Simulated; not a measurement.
# Zn2SiGeO8Au4, revPBE: a self-consistent calculation at fixed positions

Program: an electronic-structure code (development build), plane waves with its own PAW datasets. The cell is a crystal's, with a point defect. It was generated, and needn't be a real material.

## Input

Lengths are in Å, energies in eV and positions fractional. Keys for the starting density, mixing and convergence are left out.

```yaml
crystal:
  lattice:
    - [7.000875, 0.01869, 0.005365]
    - [0.014732, 5.450369, -0.049427]
    - [0.045764, -0.048624, 5.378439]
  atoms:
    - { symbol: Zn, position: [0.995779, 0.189101, 0.012891] }
    - { symbol: Zn, position: [0.487797, 0.813608, 0.501877] }
    - { symbol: Si, position: [0.253947, 0.708621, 0.026422] }
    - { symbol: Ge, position: [0.751429, 0.301534, 0.528962] }
    - { symbol: O, position: [0.707988, 0.574038, 0.433385] }
    - { symbol: O, position: [0.215943, 0.407247, 0.93651] }
    - { symbol: Au, position: [0.497118, 0.200015, 0.998321] }
    - { symbol: Au, position: [0.9973, 0.792446, 0.508738] }
    - { symbol: O, position: [0.297771, 0.706172, 0.307393] }
    - { symbol: O, position: [0.796041, 0.290679, 0.813317] }
    - { symbol: Au, position: [0.745332, 0.704812, 0.008669] }
    - { symbol: Au, position: [0.250612, 0.295383, 0.488618] }
    - { symbol: O, position: [0.946411, 0.210013, 0.351585] }
    - { symbol: O, position: [0.453039, 0.778678, 0.850079] }
    - { symbol: O, position: [0.560201, 0.143487, 0.447375] }
    - { symbol: O, position: [0.070142, 0.849057, 0.9369] }
kpoints:
  mp_grid: { grid: [3, 4, 4], shift: [0.0, 0.5, 0.0] }
magnetization:
  spin_polarized: false
scf:
  occupations: { method: fermi_dirac, width: 0.0135 }
  lower_state_search: "off"
hamiltonian:
  pseudopotentials: { kind: paw }
  xc: revpbe
basis:
  ecutwfc: 420
```

## Result

- Free energy: -68761.0924 eV per cell, -4297.5683 eV per atom (its zero depends on the PAW datasets)
- Energy extrapolated to zero smearing: -68761.0912 eV per cell
- Valence electrons: 166
- k-points at the start of the run: 24
- Spin: not polarised

Electrons near each atom are the smooth valence density's integral over a sphere (radii in Å: Zn 1.40, Si 1.40, Ge 1.40, O 0.95, Au 1.40). The spheres may overlap, only waves up to 11 Å⁻¹ are summed, and the values aren't ionic charges.

| Atom | Electrons |
|---|---|
| Zn 1 | 12.17 |
| Zn 2 | 12.27 |
| Si 3 | 7.16 |
| Ge 4 | 16.81 |
| O 5 | 5.86 |
| O 6 | 5.73 |
| Au 7 | 17.69 |
| Au 8 | 17.66 |
| O 9 | 5.93 |
| O 10 | 5.96 |
| Au 11 | 17.66 |
| Au 12 | 17.65 |
| O 13 | 5.79 |
| O 14 | 5.76 |
| O 15 | 5.84 |
| O 16 | 5.84 |

Long-wave Fourier components of the smooth valence density, as its integral over the cell times exp(-iG·r), in electrons:

| h k l | d, Å | Re | Im |
|---|---|---|---|
| 1 0 0 | 7.000 | -1.07 | 8.95 |
| 0 1 0 | 5.450 | 0.21 | -9.18 |
| 0 0 1 | 5.378 | -9.24 | 0.24 |
| 1 1 0 | 4.312 | -4.75 | 0.30 |
| 1 -1 0 | 4.289 | 4.15 | -6.97 |
| 1 0 1 | 4.284 | -7.88 | 4.70 |
| 1 0 -1 | 4.245 | -0.39 | 6.59 |
| 0 1 -1 | 3.863 | 2.47 | -0.80 |
| 0 1 1 | 3.794 | 3.89 | -0.64 |
| 2 0 0 | 3.500 | 4.03 | 1.95 |
| 1 -1 1 | 3.386 | 12.7 | -3.13 |
| 1 1 -1 | 3.378 | -7.13 | -1.75 |
| 1 1 1 | 3.350 | -8.01 | 1.40 |
| 1 -1 -1 | 3.321 | 7.43 | 5.49 |

This state isn't known to be the ground state.
